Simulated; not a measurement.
# W4Te8, r2SCAN: a self-consistent calculation at fixed positions

Program: an electronic-structure code (development build), plane waves with its own PAW datasets. The cell is a slab in vacuum. It was generated, and needn't be a real material.

## Input

Lengths are in Å, energies in eV and positions fractional. Keys for the starting density, mixing and convergence are left out.

```yaml
crystal:
  lattice:
    - [14.611059, 0.0, 0.0]
    - [-0.094954, -3.584065, 0.0]
    - [0.0, 0.0, 13.479801]
  atoms:
    - { symbol: W, position: [0.99738, 0.94654, 0.370393] }
    - { symbol: W, position: [0.494633, 0.477455, 0.337766] }
    - { symbol: W, position: [0.003502, 0.537906, 0.066242] }
    - { symbol: W, position: [0.502841, 0.974367, 0.171755] }
    - { symbol: Te, position: [0.107162, 0.443961, 0.24504] }
    - { symbol: Te, position: [0.605363, 0.885769, 0.445813] }
    - { symbol: Te, position: [0.331833, 0.952217, 0.291318] }
    - { symbol: Te, position: [0.855914, 0.460348, 0.417048] }
    - { symbol: Te, position: [0.387977, 0.554685, 0.043702] }
    - { symbol: Te, position: [0.890326, 0.027499, 0.174679] }
    - { symbol: Te, position: [0.138437, 0.018958, 0.026323] }
    - { symbol: Te, position: [0.638964, 0.502256, 0.196878] }
kpoints:
  mp_grid: { grid: [2, 5, 1], shift: [0.0, 0.0, 0.0] }
magnetization:
  spin_polarized: false
scf:
  occupations: { method: fermi_dirac }
  lower_state_search: "off"
hamiltonian:
  pseudopotentials: { kind: paw }
  xc: r2scan
basis:
  ecutwfc: 500
```

## Result

- Free energy: -97539.3456 eV per cell, -8128.2788 eV per atom (its zero depends on the PAW datasets)
- Energy extrapolated to zero smearing: -97539.2143 eV per cell
- Valence electrons: 184
- k-points at the start of the run: 6
- Spin: not polarised

Electrons near each atom are the smooth valence density's integral over a sphere (radii in Å: W 1.40, Te 1.40). The spheres may overlap, only waves up to 11 Å⁻¹ are summed, and the values aren't ionic charges.

| Atom | Electrons |
|---|---|
| W 1 | 12.00 |
| W 2 | 12.15 |
| W 3 | 12.17 |
| W 4 | 12.21 |
| Te 5 | 14.05 |
| Te 6 | 14.11 |
| Te 7 | 13.98 |
| Te 8 | 14.04 |
| Te 9 | 14.00 |
| Te 10 | 14.05 |
| Te 11 | 14.11 |
| Te 12 | 14.19 |

Long-wave Fourier components of the smooth valence density, as its integral over the cell times exp(-iG·r), in electrons:

| h k l | d, Å | Re | Im |
|---|---|---|---|
| 1 0 0 | 14.606 | 1.99 | -1.89 |
| 0 0 1 | 13.480 | 13.2 | -117 |
| 1 0 1 | 9.906 | 11.4 | -25.9 |
| 1 0 -1 | 9.906 | 8.00 | -31.5 |
| 2 0 0 | 7.303 | 45.4 | -1.40 |
| 0 0 2 | 6.740 | -7.02 | -1.13 |
| 2 0 1 | 6.421 | 5.34 | -32.5 |
| 2 0 -1 | 6.421 | 2.75 | 27.6 |
| 1 0 2 | 6.120 | 6.47 | -1.92 |
| 1 0 -2 | 6.120 | 13.8 | 1.72 |
| 2 0 2 | 4.953 | -6.32 | -1.26 |
| 2 0 -2 | 4.953 | 5.35 | 2.21 |
| 3 0 0 | 4.869 | 1.30 | 5.31 |
| 3 0 1 | 4.579 | 7.92 | -26.8 |

This state isn't known to be the ground state.
